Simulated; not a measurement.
# YB2Ru3, BLYP: a self-consistent calculation at fixed positions

Program: an electronic-structure code (development build), plane waves with its own PAW datasets. The cell matches entry 1510826 of the Crystallography Open Database, at 1.025 times its volume per atom.

## Input

Lengths are in Å, energies in eV and positions fractional. Keys for the starting density, mixing and convergence are left out.

```yaml
crystal:
  lattice:
    - [5.52647552, 0.0, 0.0]
    - [-2.76323776, 4.786073, 0.0]
    - [0.0, 0.0, 3.05312313]
  atoms:
    - { symbol: "Y", position: [0.0, 0.0, 0.0] }
    - { symbol: B, position: [0.3333, 0.6667, 0.0] }
    - { symbol: B, position: [0.6666, 0.3333, 0.0] }
    - { symbol: Ru, position: [0.5, 0.0, 0.5] }
    - { symbol: Ru, position: [0.5, 0.5, 0.5] }
    - { symbol: Ru, position: [0.0, 0.5, 0.5] }
kpoints:
  mp_grid: { grid: [4, 4, 6], shift: [0.0, 0.0, 0.0] }
magnetization:
  spin_polarized: false
scf:
  occupations: { method: fermi_dirac, width: 0.1414 }
  lower_state_search: "off"
hamiltonian:
  pseudopotentials: { kind: paw }
  xc: blyp
basis:
  ecutwfc: 420
```

## Result

- Free energy: -21853.8369 eV per cell, -3642.3061 eV per atom (its zero depends on the PAW datasets)
- Energy extrapolated to zero smearing: -21853.6977 eV per cell
- Valence electrons: 65
- k-points at the start of the run: 28
- Spin: not polarised

Electrons near each atom are the smooth valence density's integral over a sphere (radii in Å: Y 1.40, B 1.15, Ru 1.40). The spheres may overlap, only waves up to 11 Å⁻¹ are summed, and the values aren't ionic charges.

| Atom | Electrons |
|---|---|
| Y 1 | 8.96 |
| B 2 | 3.12 |
| B 3 | 3.12 |
| Ru 4 | 15.47 |
| Ru 5 | 15.47 |
| Ru 6 | 15.47 |

Long-wave Fourier components of the smooth valence density, as its integral over the cell times exp(-iG·r), in electrons:

| h k l | d, Å | Re | Im |
|---|---|---|---|
| 0 1 0 | 4.786 | -7.31 | 0.00 |
| 1 0 0 | 4.786 | -7.31 | 0.00 |
| 1 -1 0 | 4.786 | -7.31 | 0.00 |
| 0 0 1 | 3.053 | -21.2 | 0.00 |
| 1 1 0 | 2.763 | -1.93 | 0.00 |
| 1 -2 0 | 2.763 | -1.93 | 0.00 |
| 2 -1 0 | 2.763 | -1.93 | 0.00 |
| 0 1 1 | 2.574 | 11.5 | 0.00 |
| 0 1 -1 | 2.574 | 11.5 | 0.00 |
| 1 0 1 | 2.574 | 11.5 | 0.00 |
| 1 0 -1 | 2.574 | 11.5 | 0.00 |
| 1 -1 1 | 2.574 | 11.5 | 0.00 |
| 1 -1 -1 | 2.574 | 11.5 | 0.00 |
| 0 2 0 | 2.393 | 25.5 | 0.00 |

This state isn't known to be the ground state.
